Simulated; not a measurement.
# Ni2S2, PBE: a self-consistent calculation at fixed positions

Program: an electronic-structure code (development build), plane waves with its own PAW datasets. The cell is a known structure type with other elements put in, at an estimated volume. It was generated, and needn't be a real material.

## Input

Lengths are in Å, energies in eV and positions fractional. Keys for the starting density, mixing and convergence are left out.

```yaml
crystal:
  lattice:
    - [3.260299, 0.0, 0.0]
    - [-1.63015, 2.823505, 0.0]
    - [0.0, 0.0, 5.698667]
  atoms:
    - { symbol: Ni, position: [0.0, 0.0, 0.0], spin: 1.62, spin_axis: [-0.50879, -0.17598, -0.84271] }
    - { symbol: Ni, position: [0.0, 0.0, 0.5], spin: 1.62, spin_axis: [-0.40977, 0.55338, 0.72516] }
    - { symbol: S, position: [0.3333, 0.6667, 0.25] }
    - { symbol: S, position: [0.6666, 0.3333, 0.75] }
kpoints:
  mp_grid: { grid: [6, 6, 3], shift: [0.0, 0.0, 0.5] }
magnetization:
  noncollinear: true
  spin_orbit: false
scf:
  occupations: { method: fermi_dirac }
hamiltonian:
  pseudopotentials: { kind: paw }
  xc: pbe
basis:
  ecutwfc: 420
```

## Result

The moments were held by a constraint that the input above leaves out: spin_locking {"lock_directions": true}.

- Free energy: -13484.4444 eV per cell, -3371.1111 eV per atom (its zero depends on the PAW datasets)
- Energy extrapolated to zero smearing: -13484.3950 eV per cell
- Valence electrons: 48
- k-points at the start of the run: 26
- Spin: spinor wavefunctions, with every site's spin moment under 0.01 μB

Electrons near each atom are the smooth valence density's integral over a sphere (radii in Å: Ni 1.38, S 1.32). The spheres may overlap, only waves up to 11 Å⁻¹ are summed, and the values aren't ionic charges.

| Atom | Electrons |
|---|---|
| Ni 1 | 17.83 |
| Ni 2 | 17.83 |
| S 3 | 5.49 |
| S 4 | 5.49 |

Long-wave Fourier components of the smooth valence density, as its integral over the cell times exp(-iG·r), in electrons:

| h k l | d, Å | Re | Im |
|---|---|---|---|
| 0 0 2 | 2.849 | 21.8 | 0.00 |
| 0 1 0 | 2.824 | 24.0 | 0.00 |
| 1 0 0 | 2.824 | 24.0 | 0.00 |
| 1 -1 0 | 2.824 | 24.0 | 0.00 |
| 0 1 1 | 2.530 | 3.15 | 0.00 |
| 0 1 -1 | 2.530 | -3.15 | 0.00 |
| 1 0 1 | 2.530 | -3.15 | 0.00 |
| 1 0 -1 | 2.530 | 3.15 | 0.00 |
| 1 -1 1 | 2.530 | 3.15 | 0.00 |
| 1 -1 -1 | 2.530 | -3.15 | 0.00 |
| 0 1 2 | 2.006 | 21.8 | 0.00 |
| 0 1 -2 | 2.006 | 21.8 | 0.00 |
| 1 0 2 | 2.006 | 21.8 | 0.00 |
| 1 0 -2 | 2.006 | 21.8 | 0.00 |
